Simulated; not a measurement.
# Sc2Fe4, PBE: a self-consistent calculation at fixed positions

Program: an electronic-structure code (development build), plane waves with its own PAW datasets. The cell is strained, with displaced atoms. It was generated, and needn't be a real material.

## Input

Lengths are in Å, energies in eV and positions fractional. Keys for the starting density, mixing and convergence are left out.

```yaml
crystal:
  lattice:
    - [0.148941, 3.394994, 3.333865]
    - [3.57284, 0.030755, 3.452051]
    - [3.542844, 3.483185, 0.06075]
  atoms:
    - { symbol: Sc, position: [0.021343, 0.000522, 0.987344] }
    - { symbol: Sc, position: [0.253628, 0.267211, 0.237463] }
    - { symbol: Fe, position: [0.645833, 0.636054, 0.617521] }
    - { symbol: Fe, position: [0.102629, 0.617054, 0.649452] }
    - { symbol: Fe, position: [0.643785, 0.636161, 0.10711] }
    - { symbol: Fe, position: [0.603001, 0.116967, 0.652289] }
kpoints:
  mp_grid: { grid: [5, 5, 5], shift: [0.5, 0.5, 0.0] }
magnetization:
  spin_polarized: false
scf:
  occupations: { method: fermi_dirac }
  lower_state_search: "off"
hamiltonian:
  pseudopotentials: { kind: paw }
  xc: pbe
basis:
  ecutwfc: 420
```

## Result

- Free energy: -22194.1785 eV per cell, -3699.0297 eV per atom (its zero depends on the PAW datasets)
- Energy extrapolated to zero smearing: -22194.0078 eV per cell
- Valence electrons: 86
- k-points at the start of the run: 63
- Spin: not polarised

Electrons near each atom are the smooth valence density's integral over a sphere (radii in Å: Sc 1.40, Fe 1.40). The spheres may overlap, only waves up to 11 Å⁻¹ are summed, and the values aren't ionic charges.

| Atom | Electrons |
|---|---|
| Sc 1 | 9.85 |
| Sc 2 | 9.79 |
| Fe 3 | 16.16 |
| Fe 4 | 16.31 |
| Fe 5 | 16.24 |
| Fe 6 | 16.17 |

Long-wave Fourier components of the smooth valence density, as the integral over the cell of the density times exp(-iG·r), in electrons:

| h k l | d, Å | Re | Im |
|---|---|---|---|
| 1 1 1 | 4.041 | -9.19 | -12.5 |
| 0 1 0 | 3.997 | -10.2 | 12.0 |
| 0 0 1 | 3.948 | -6.30 | 14.8 |
| 1 0 0 | 3.815 | -8.44 | 11.7 |
| 0 1 1 | 3.478 | -0.60 | 0.73 |
| 1 0 1 | 3.422 | -1.21 | -0.77 |
| 1 1 0 | 3.359 | -9.35 | -0.04 |
| 1 1 2 | 2.483 | 10.4 | -1.77 |
| 1 2 1 | 2.482 | 10.6 | -0.21 |
| 0 1 -1 | 2.419 | 10.2 | -0.90 |
| 1 -1 0 | 2.397 | 10.1 | -3.08 |
| 2 1 1 | 2.375 | 10.1 | -0.70 |
| 1 0 -1 | 2.355 | 9.83 | -0.92 |
| 1 2 2 | 2.136 | 15.0 | -18.4 |

This state isn't known to be the ground state. Spin polarisation was switched off, and a magnetic state may lie much lower.
